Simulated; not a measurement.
# NiAg2O2, HSE06: a self-consistent calculation at fixed positions

Program: an electronic-structure code (development build), plane waves with its own PAW datasets. The cell is strained, with displaced atoms. It was generated, and needn't be a real material.

## Input

Lengths are in Å, energies in eV and positions fractional. Keys for the starting density, mixing and convergence are left out.

```yaml
crystal:
  lattice:
    - [2.814646, 0.006511, -0.011851]
    - [-1.401684, 2.447415, 0.013526]
    - [-1.437961, 0.837717, 7.749424]
  atoms:
    - { symbol: Ni, position: [0.995012, 0.988912, 0.979832], spin: 2.0 }
    - { symbol: Ag, position: [0.21774, 0.801909, 0.63651] }
    - { symbol: Ag, position: [0.78777, 0.258528, 0.360153] }
    - { symbol: O, position: [0.319586, 0.616677, 0.143773] }
    - { symbol: O, position: [0.63726, 0.357869, 0.882543] }
kpoints:
  mp_grid: { grid: [7, 7, 3], shift: [0, 0, 0] }
magnetization:
  spin_polarized: true
scf:
  occupations: { method: fermi_dirac }
hamiltonian:
  pseudopotentials: { kind: paw }
  xc: hse06
basis:
  ecutwfc: 420
```

## Result

- Free energy: -22156.0325 eV per cell, -4431.2065 eV per atom (its zero depends on the PAW datasets)
- Energy extrapolated to zero smearing: -22156.0239 eV per cell
- Valence electrons: 68
- k-points at the start of the run: 74
- Spin: collinear
- Total spin moment of the cell: about 1.2 μB

Electrons near each atom are the smooth valence density's integral over a sphere (radii in Å: Ni 1.38, Ag 1.40, O 0.95). The spheres may overlap, only waves up to 11 Å⁻¹ are summed, and the values aren't ionic charges. The spin moments are the program's own, from other spheres that don't overlap.

| Atom | Electrons | Spin moment, μB |
|---|---|---|
| Ni 1 | 19.05 | 1.07 |
| Ag 2 | 18.23 | 0.02 |
| Ag 3 | 18.25 | -0.01 |
| O 4 | 5.68 | -0.08 |
| O 5 | 5.90 | 0.06 |

Long-wave Fourier components of the smooth valence density, as the integral over the cell of the density times exp(-iG·r), in electrons:

| h k l | d, Å | Re | Im |
|---|---|---|---|
| 0 0 1 | 7.741 | 1.83 | 1.24 |
| 0 0 2 | 3.870 | 8.97 | 3.70 |
| 0 0 3 | 2.580 | 24.6 | 6.72 |
| 0 1 0 | 2.436 | 9.65 | -0.16 |
| 1 0 0 | 2.431 | 12.6 | -0.22 |
| 1 -1 -1 | 2.425 | 12.4 | -1.76 |
| 0 1 1 | 2.401 | -5.16 | 5.41 |
| 1 0 -1 | 2.395 | -4.83 | -0.17 |
| 1 -1 0 | 2.379 | -9.01 | -3.93 |
| 1 -1 -2 | 2.255 | 14.0 | -3.30 |
| 0 1 -1 | 2.253 | 17.2 | -4.38 |
| 1 0 1 | 2.250 | 16.1 | 1.36 |
| 0 1 2 | 2.173 | 33.4 | 0.06 |
| 1 0 -2 | 2.168 | 33.7 | -1.37 |

This state isn't known to be the ground state.
